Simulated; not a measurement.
# Lu14Te4Pd4, a composed functional: a self-consistent calculation at fixed positions

Program: an electronic-structure code (development build), plane waves with its own PAW datasets. The cell is a crystal's, with a point defect. It was generated, and needn't be a real material.

## Input

Lengths are in Å, energies in eV and positions fractional. Keys for the starting density, mixing and convergence are left out.

```yaml
crystal:
  lattice:
    - [1.921876, 7.398967, 4.656767]
    - [7.678607, 0.001775, 0.000803]
    - [1.920899, 7.38025, -4.626273]
  atoms:
    - { symbol: Lu, position: [0.002385, 0.998627, 0.996967] }
    - { symbol: Lu, position: [0.000119, 0.50052, 0.997704] }
    - { symbol: Te, position: [0.261867, 0.252962, 0.728674] }
    - { symbol: Te, position: [0.267283, 0.751285, 0.735196] }
    - { symbol: Lu, position: [0.910383, 0.180706, 0.377706] }
    - { symbol: Lu, position: [0.913666, 0.678838, 0.375804] }
    - { symbol: Lu, position: [0.625962, 0.321638, 0.086315] }
    - { symbol: Te, position: [0.626587, 0.817355, 0.088866] }
    - { symbol: Pd, position: [0.702389, 0.11744, 0.831379] }
    - { symbol: Pd, position: [0.691144, 0.615227, 0.835083] }
    - { symbol: Pd, position: [0.167163, 0.386207, 0.307645] }
    - { symbol: Pd, position: [0.164556, 0.87871, 0.306347] }
    - { symbol: Lu, position: [0.314293, 0.157878, 0.055935] }
    - { symbol: Lu, position: [0.311978, 0.656512, 0.056092] }
    - { symbol: Lu, position: [0.942464, 0.339379, 0.692832] }
    - { symbol: Lu, position: [0.947077, 0.841674, 0.68597] }
    - { symbol: Lu, position: [0.286162, 0.064631, 0.445385] }
    - { symbol: Lu, position: [0.289812, 0.567592, 0.453658] }
    - { symbol: Lu, position: [0.550103, 0.439537, 0.706289] }
    - { symbol: Lu, position: [0.556278, 0.933254, 0.708897] }
    - { symbol: Lu, position: [0.660912, 0.998538, 0.338228] }
    - { symbol: Te, position: [0.662017, 0.497799, 0.336703] }
kpoints:
  mp_grid: { grid: [3, 3, 3], shift: [0.5, 0.0, 0.5] }
magnetization:
  spin_polarized: false
scf:
  occupations: { method: fermi_dirac, width: 0.0685 }
  lower_state_search: "off"
hamiltonian:
  pseudopotentials: { kind: paw }
  xc: { exchange: { b88: 0.83, pbe: 0.17 }, correlation: lyp }
basis:
  ecutwfc: 420
```

## Result

- Free energy: -262423.5507 eV per cell, -11928.3432 eV per atom (its zero depends on the PAW datasets)
- Energy extrapolated to zero smearing: -262423.4058 eV per cell
- Valence electrons: 486
- k-points at the start of the run: 14
- Spin: not polarised

Electrons near each atom are the smooth valence density's integral over a sphere (radii in Å: Lu 1.40, Te 1.40, Pd 1.40). The spheres may overlap, only waves up to 11 Å⁻¹ are summed, and the values aren't ionic charges.

| Atom | Electrons |
|---|---|
| Lu 1 | 22.87 |
| Lu 2 | 22.85 |
| Te 3 | 14.39 |
| Te 4 | 14.39 |
| Lu 5 | 22.96 |
| Lu 6 | 22.98 |
| Lu 7 | 22.99 |
| Te 8 | 14.18 |
| Pd 9 | 17.53 |
| Pd 10 | 17.55 |
| Pd 11 | 17.54 |
| Pd 12 | 17.57 |
| Lu 13 | 22.96 |
| Lu 14 | 22.99 |
| Lu 15 | 23.01 |
| Lu 16 | 22.98 |
| Lu 17 | 23.03 |
| Lu 18 | 23.00 |
| Lu 19 | 22.99 |
| Lu 20 | 23.02 |
| Lu 21 | 23.18 |
| Te 22 | 14.39 |

Long-wave Fourier components of the smooth valence density, as its integral over the cell times exp(-iG·r), in electrons:

| h k l | d, Å | Re | Im |
|---|---|---|---|
| 1 0 0 | 7.875 | 13.8 | -0.18 |
| 0 0 1 | 7.846 | -2.66 | 0.36 |
| 0 1 0 | 7.431 | 3.47 | -6.25 |
| 1 0 1 | 7.389 | -41.8 | -5.96 |
| 1 1 1 | 6.058 | 17.5 | -0.81 |
| 1 1 0 | 5.806 | 6.81 | 9.74 |
| 0 1 1 | 5.799 | -11.9 | -12.7 |
| 1 -1 0 | 5.077 | -6.80 | 0.80 |
| 0 1 -1 | 5.066 | -4.61 | -1.13 |
| 1 -1 1 | 4.683 | -2.09 | -4.80 |
| 1 0 -1 | 4.641 | 9.98 | 23.6 |
| 2 0 1 | 4.359 | 5.75 | 18.3 |
| 1 0 2 | 4.344 | -2.26 | -14.9 |
| 2 1 1 | 4.188 | -7.71 | 14.2 |

This state isn't known to be the ground state.
